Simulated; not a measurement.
# Ge4Se4, r2SCAN: a self-consistent calculation at fixed positions

Program: an electronic-structure code (development build), plane waves with its own PAW datasets. The cell is a known structure type with other elements put in, at an estimated volume, with no exact symmetry. It was generated, and needn't be a real material.

## Input

Lengths are in Å, energies in eV and positions fractional. Keys for the starting density, mixing and convergence are left out.

```yaml
crystal:
  lattice:
    - [10.77695256, -0.1775163, 0.15302843]
    - [-0.06201185, 3.73740452, -0.11250489]
    - [0.0630027, -0.13259502, 4.56848587]
  atoms:
    - { symbol: Ge, position: [0.376989, 0.248025, 0.176738] }
    - { symbol: Ge, position: [0.123193, 0.768194, 0.677865] }
    - { symbol: Ge, position: [0.867839, 0.263176, 0.318371] }
    - { symbol: Ge, position: [0.623514, 0.727936, 0.85121] }
    - { symbol: Se, position: [0.145205, 0.261805, 0.122557] }
    - { symbol: Se, position: [0.366034, 0.741677, 0.599329] }
    - { symbol: Se, position: [0.642828, 0.257208, 0.401412] }
    - { symbol: Se, position: [0.862368, 0.741533, 0.891666] }
kpoints:
  mp_grid: { grid: [2, 5, 4], shift: [0.0, 0.0, 0.5] }
magnetization:
  spin_polarized: false
scf:
  occupations: { method: gaussian, width: 0.1012 }
  lower_state_search: "off"
hamiltonian:
  pseudopotentials: { kind: paw }
  xc: r2scan
basis:
  ecutwfc: 500
```

## Result

- Free energy: -39124.4963 eV per cell, -4890.5620 eV per atom (its zero depends on the PAW datasets)
- Energy extrapolated to zero smearing: -39124.4959 eV per cell
- Valence electrons: 120
- k-points at the start of the run: 20
- Spin: not polarised

Electrons near each atom are the smooth valence density's integral over a sphere (radii in Å: Ge 1.40, Se 1.40). The spheres may overlap, only waves up to 11 Å⁻¹ are summed, and the values aren't ionic charges.

| Atom | Electrons |
|---|---|
| Ge 1 | 12.64 |
| Ge 2 | 12.52 |
| Ge 3 | 12.67 |
| Ge 4 | 12.54 |
| Se 5 | 15.03 |
| Se 6 | 15.04 |
| Se 7 | 15.08 |
| Se 8 | 15.03 |

Long-wave Fourier components of the smooth valence density, as the integral over the cell of the density times exp(-iG·r), in electrons:

| h k l | d, Å | Re | Im |
|---|---|---|---|
| 1 0 0 | 10.770 | -0.99 | 0.64 |
| 2 0 0 | 5.385 | -10.6 | 0.53 |
| 0 0 1 | 4.561 | 0.36 | -2.06 |
| 1 0 1 | 4.241 | 10.3 | 1.53 |
| 1 0 -1 | 4.161 | 11.3 | 0.54 |
| 0 1 0 | 3.731 | -3.77 | -0.16 |
| 3 0 0 | 3.590 | -1.86 | -1.58 |
| 1 -1 0 | 3.561 | 0.84 | -2.73 |
| 2 0 1 | 3.527 | 7.34 | 2.01 |
| 1 1 0 | 3.491 | 1.10 | -1.86 |
| 2 0 -1 | 3.436 | -6.98 | -3.17 |
| 2 -1 0 | 3.114 | 5.29 | -3.59 |
| 2 1 0 | 3.022 | -3.94 | 2.89 |
| 0 1 -1 | 2.974 | 59.2 | 1.19 |

This state isn't known to be the ground state.
